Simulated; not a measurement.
# S2Ga2Zr2, r2SCAN with spin-orbit coupling: a self-consistent calculation at fixed positions

Program: an electronic-structure code (development build), plane waves with its own PAW datasets. The cell is a known structure type with other elements put in, at an estimated volume. It was generated, and needn't be a real material.

## Input

Lengths are in Å, energies in eV and positions fractional. Keys for the starting density, mixing and convergence are left out.

```yaml
crystal:
  lattice:
    - [3.639593, 0.0, 0.0]
    - [0.0, 3.639593, 0.0]
    - [0.0, 0.0, 8.27227]
  atoms:
    - { symbol: S, position: [0.0, 0.5, 0.622] }
    - { symbol: S, position: [0.5, 0.0, 0.378] }
    - { symbol: Ga, position: [0.0, 0.0, 0.0] }
    - { symbol: Ga, position: [0.5, 0.5, 0.0] }
    - { symbol: Zr, position: [0.0, 0.5, 0.2725] }
    - { symbol: Zr, position: [0.5, 0.0, 0.7275] }
kpoints:
  mp_grid: { grid: [5, 5, 2], shift: [0.0, 0.0, 0.5] }
magnetization:
  noncollinear: true
  spin_orbit: true
scf:
  occupations: { method: cold, width: 0.0985 }
hamiltonian:
  pseudopotentials: { kind: paw_fr }
  xc: r2scan
basis:
  ecutwfc: 500
```

## Result

- Free energy: -17773.9182 eV per cell, -2962.3197 eV per atom (its zero depends on the PAW datasets)
- Energy extrapolated to zero smearing: -17773.9192 eV per cell
- Valence electrons: 62
- k-points at the start of the run: 6
- Spin: spinor wavefunctions, with every site's spin moment under 0.01 μB

Electrons near each atom are the smooth valence density's integral over a sphere (radii in Å: S 1.32, Ga 1.40, Zr 1.40). The spheres may overlap, only waves up to 11 Å⁻¹ are summed, and the values aren't ionic charges.

| Atom | Electrons |
|---|---|
| S 1 | 5.44 |
| S 2 | 5.44 |
| Ga 3 | 12.32 |
| Ga 4 | 12.32 |
| Zr 5 | 9.90 |
| Zr 6 | 9.90 |

Long-wave Fourier components of the smooth valence density, as its integral over the cell times exp(-iG·r), in electrons:

| h k l | d, Å | Re | Im |
|---|---|---|---|
| 0 0 1 | 8.272 | 13.8 | 0.00 |
| 0 0 2 | 4.136 | 6.15 | 0.00 |
| 0 1 1 | 3.331 | 0.00 | 8.67 |
| 0 1 -1 | 3.331 | 0.00 | -8.67 |
| 1 0 1 | 3.331 | 0.00 | -8.67 |
| 1 0 -1 | 3.331 | 0.00 | 8.67 |
| 0 0 3 | 2.757 | 24.3 | 0.00 |
| 0 1 2 | 2.732 | 0.00 | 1.59 |
| 0 1 -2 | 2.732 | 0.00 | -1.59 |
| 1 0 2 | 2.732 | 0.00 | -1.59 |
| 1 0 -2 | 2.732 | 0.00 | 1.59 |
| 1 1 0 | 2.574 | 3.15 | 0.00 |
| 1 -1 0 | 2.574 | 3.15 | 0.00 |
| 1 1 1 | 2.457 | 19.9 | 0.00 |

This state isn't known to be the ground state.
